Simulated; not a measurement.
# Au2Ag2Te4, HSE06: a self-consistent calculation at fixed positions

Program: an electronic-structure code (development build), plane waves with its own PAW datasets. The cell is strained, with displaced atoms. It was generated, and needn't be a real material.

## Input

Lengths are in Å, energies in eV and positions fractional. Keys for the starting density, mixing and convergence are left out.

```yaml
crystal:
  lattice:
    - [5.231262, -0.113647, 0.127999]
    - [-0.098011, 4.363009, -0.076782]
    - [0.191078, -0.129335, 7.312552]
  atoms:
    - { symbol: Au, position: [0.001867, 0.950671, 0.995498] }
    - { symbol: Au, position: [0.98039, 0.976787, 0.493831] }
    - { symbol: Ag, position: [0.49248, 0.466644, 0.995222] }
    - { symbol: Ag, position: [0.499103, 0.465581, 0.471046] }
    - { symbol: Te, position: [0.604932, 0.934012, 0.239015] }
    - { symbol: Te, position: [0.363041, 0.010867, 0.761585] }
    - { symbol: Te, position: [0.137008, 0.574767, 0.27037] }
    - { symbol: Te, position: [0.902497, 0.511895, 0.7528] }
kpoints:
  mp_grid: { grid: [2, 3, 2], shift: [0, 0, 0] }
magnetization:
  spin_polarized: false
scf:
  occupations: { method: fermi_dirac }
hamiltonian:
  pseudopotentials: { kind: paw }
  xc: hse06
basis:
  ecutwfc: 420
```

## Result

The hybrid ran on the mesh above. Its free energy and density were then corrected to a 4×4×3 mesh, by adding the change that a PBE run showed between the two meshes.

- Free energy: -69425.5250 eV per cell, -8678.1906 eV per atom (its zero depends on the PAW datasets)
- Valence electrons: 140
- k-points at the start of the run: 8
- Spin: not polarised

Electrons near each atom are the smooth valence density's integral over a sphere (radii in Å: Au 1.40, Ag 1.40, Te 1.40). The spheres may overlap, only waves up to 11 Å⁻¹ are summed, and the values aren't ionic charges.

| Atom | Electrons |
|---|---|
| Au 1 | 18.11 |
| Au 2 | 18.02 |
| Ag 3 | 18.24 |
| Ag 4 | 18.21 |
| Te 5 | 14.26 |
| Te 6 | 14.23 |
| Te 7 | 14.34 |
| Te 8 | 14.17 |

Long-wave Fourier components of the smooth valence density, as its integral over the cell times exp(-iG·r), in electrons:

| h k l | d, Å | Re | Im |
|---|---|---|---|
| 0 0 1 | 7.303 | 0.73 | -2.71 |
| 1 0 0 | 5.223 | -0.50 | -3.40 |
| 0 1 0 | 4.358 | -0.94 | 10.6 |
| 1 0 1 | 4.351 | -1.61 | 4.41 |
| 1 0 -1 | 4.152 | -2.64 | -7.23 |
| 0 1 -1 | 3.799 | -7.05 | 0.23 |
| 0 1 1 | 3.688 | 10.5 | 3.43 |
| 0 0 2 | 3.651 | 11.7 | 11.0 |
| 1 -1 0 | 3.419 | 23.6 | -11.3 |
| 1 1 0 | 3.278 | 22.3 | 13.3 |
| 1 -1 1 | 3.169 | 25.9 | -5.47 |
| 1 0 2 | 3.064 | 2.27 | 1.75 |
| 1 -1 -1 | 3.029 | -25.1 | -1.64 |
| 1 1 1 | 2.997 | 22.2 | -6.11 |

This state isn't known to be the ground state.
